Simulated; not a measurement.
# Sb12Ni4, a composed functional: a self-consistent calculation at fixed positions

Program: an electronic-structure code (development build), plane waves with its own PAW datasets. The cell is a known structure type with other elements put in, at an estimated volume. It was generated, and needn't be a real material.

## Input

Lengths are in Å, energies in eV and positions fractional. Keys for the starting density, mixing and convergence are left out.

```yaml
crystal:
  lattice:
    - [-4.584428, 4.584428, 4.584428]
    - [4.584428, -4.584428, 4.584428]
    - [4.584428, 4.584428, -4.584428]
  atoms:
    - { symbol: Sb, position: [0.5, 0.157, 0.343] }
    - { symbol: Sb, position: [0.814, 0.157, 0.657] }
    - { symbol: Sb, position: [0.5, 0.843, 0.657] }
    - { symbol: Sb, position: [0.186, 0.843, 0.343] }
    - { symbol: Sb, position: [0.343, 0.5, 0.157] }
    - { symbol: Sb, position: [0.657, 0.814, 0.157] }
    - { symbol: Sb, position: [0.657, 0.5, 0.843] }
    - { symbol: Sb, position: [0.343, 0.186, 0.843] }
    - { symbol: Sb, position: [0.157, 0.343, 0.5] }
    - { symbol: Sb, position: [0.157, 0.657, 0.814] }
    - { symbol: Sb, position: [0.843, 0.657, 0.5] }
    - { symbol: Sb, position: [0.843, 0.343, 0.186] }
    - { symbol: Ni, position: [0.5, 0.5, 0.5] }
    - { symbol: Ni, position: [0.0, 0.0, 0.5] }
    - { symbol: Ni, position: [0.5, 0.0, 0.0] }
    - { symbol: Ni, position: [0.0, 0.5, 0.0] }
kpoints:
  mp_grid: { grid: [3, 3, 3], shift: [0.5, 0.5, 0.5] }
magnetization:
  spin_polarized: false
scf:
  occupations: { method: gaussian, width: 0.2123 }
  lower_state_search: "off"
hamiltonian:
  pseudopotentials: { kind: paw }
  xc: { exchange: { b88: 0.28, pbe: 0.72 }, correlation: lyp }
basis:
  ecutwfc: 420
```

## Result

- Free energy: -101206.0747 eV per cell, -6325.3797 eV per atom (its zero depends on the PAW datasets)
- Energy extrapolated to zero smearing: -101205.9593 eV per cell
- Valence electrons: 252
- k-points at the start of the run: 4
- Spin: not polarised

Electrons near each atom are the smooth valence density's integral over a sphere (radii in Å: Sb 1.40, Ni 1.38). The spheres may overlap, only waves up to 11 Å⁻¹ are summed, and the values aren't ionic charges.

| Atom | Electrons |
|---|---|
| Sb 1 | 13.17 |
| Sb 2 | 13.17 |
| Sb 3 | 13.17 |
| Sb 4 | 13.17 |
| Sb 5 | 13.17 |
| Sb 6 | 13.17 |
| Sb 7 | 13.17 |
| Sb 8 | 13.17 |
| Sb 9 | 13.17 |
| Sb 10 | 13.17 |
| Sb 11 | 13.17 |
| Sb 12 | 13.17 |
| Ni 13 | 17.81 |
| Ni 14 | 17.81 |
| Ni 15 | 17.81 |
| Ni 16 | 17.81 |

Long-wave Fourier components of the smooth valence density, as its integral over the cell times exp(-iG·r), in electrons:

| h k l | d, Å | Re | Im |
|---|---|---|---|
| 0 0 1 | 6.483 | -15.9 | 0.00 |
| 0 1 0 | 6.483 | -15.9 | 0.00 |
| 0 1 -1 | 6.483 | -15.9 | 0.00 |
| 1 0 0 | 6.483 | -15.9 | 0.00 |
| 1 0 -1 | 6.483 | -15.9 | 0.00 |
| 1 -1 0 | 6.483 | -15.9 | 0.00 |
| 1 1 -1 | 4.584 | -53.4 | 0.00 |
| 1 -1 1 | 4.584 | -53.4 | 0.00 |
| 1 -1 -1 | 4.584 | -53.4 | 0.00 |
| 0 1 1 | 3.743 | -12.7 | 0.00 |
| 0 1 -2 | 3.743 | -12.7 | 0.00 |
| 1 0 1 | 3.743 | -12.7 | 0.00 |
| 1 0 -2 | 3.743 | -12.7 | 0.00 |
| 1 -2 0 | 3.743 | -12.7 | 0.00 |

This state isn't known to be the ground state.
